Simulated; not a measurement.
# Ce5CoTl2, a composed functional: a self-consistent calculation at fixed positions

Program: an electronic-structure code (development build), plane waves with its own PAW datasets. The cell is a crystal's, with a point defect. It was generated, and needn't be a real material.

## Input

Lengths are in Å, energies in eV and positions fractional. Keys for the starting density, mixing and convergence are left out.

```yaml
crystal:
  lattice:
    - [9.804299, 0.006457, 0.007726]
    - [0.003228, 4.900265, -0.012708]
    - [0.003863, -0.012708, 4.956215]
  atoms:
    - { symbol: Ce, position: [0.006373, 0.504547, 0.530765] }
    - { symbol: Ce, position: [0.523461, 0.514996, 0.52356] }
    - { symbol: Ce, position: [0.261473, 0.017983, 0.484409] }
    - { symbol: Co, position: [0.761389, 0.006556, 0.480831] }
    - { symbol: Ce, position: [0.26942, 0.517102, 0.023993] }
    - { symbol: Ce, position: [0.744332, 0.50907, 0.982345] }
    - { symbol: Tl, position: [0.980868, 0.97694, 0.001311] }
    - { symbol: Tl, position: [0.510658, 0.986926, 0.967314] }
kpoints:
  mp_grid: { grid: [2, 4, 4], shift: [0.0, 0.5, 0.5] }
magnetization:
  spin_polarized: false
scf:
  occupations: { method: fermi_dirac, width: 0.0189 }
  lower_state_search: "off"
hamiltonian:
  pseudopotentials: { kind: paw }
  xc: { exchange: { pbe: 0.17, rpw86: 0.83 }, correlation: lda }
basis:
  ecutwfc: 420
```

## Result

- Free energy: -61840.8132 eV per cell, -7730.1017 eV per atom (its zero depends on the PAW datasets)
- Energy extrapolated to zero smearing: -61840.7914 eV per cell
- Valence electrons: 103
- k-points at the start of the run: 16
- Spin: not polarised

Electrons near each atom are the smooth valence density's integral over a sphere (radii in Å: Ce 1.40, Co 1.39, Tl 1.40). The spheres may overlap, only waves up to 11 Å⁻¹ are summed, and the values aren't ionic charges.

| Atom | Electrons |
|---|---|
| Ce 1 | 9.39 |
| Ce 2 | 9.45 |
| Ce 3 | 9.47 |
| Co 4 | 16.15 |
| Ce 5 | 9.47 |
| Ce 6 | 9.38 |
| Tl 7 | 11.40 |
| Tl 8 | 11.45 |

Long-wave Fourier components of the smooth valence density, as its integral over the cell times exp(-iG·r), in electrons:

| h k l | d, Å | Re | Im |
|---|---|---|---|
| 1 0 0 | 9.804 | -1.27 | 9.13 |
| 0 0 1 | 4.956 | -3.04 | 1.82 |
| 2 0 0 | 4.902 | -3.38 | 2.76 |
| 0 1 0 | 4.900 | 10.8 | 3.09 |
| 1 0 1 | 4.426 | -2.70 | -7.79 |
| 1 0 -1 | 4.420 | -0.34 | -4.47 |
| 1 1 0 | 4.386 | 1.33 | 8.31 |
| 1 -1 0 | 4.381 | 1.68 | 8.31 |
| 0 1 -1 | 3.494 | -2.96 | 5.65 |
| 2 0 1 | 3.488 | 13.8 | 7.05 |
| 2 0 -1 | 3.482 | 11.4 | -4.71 |
| 0 1 1 | 3.476 | -3.60 | 0.84 |
| 2 1 0 | 3.468 | -3.26 | 7.44 |
| 2 -1 0 | 3.463 | -3.29 | 2.00 |

This state isn't known to be the ground state.
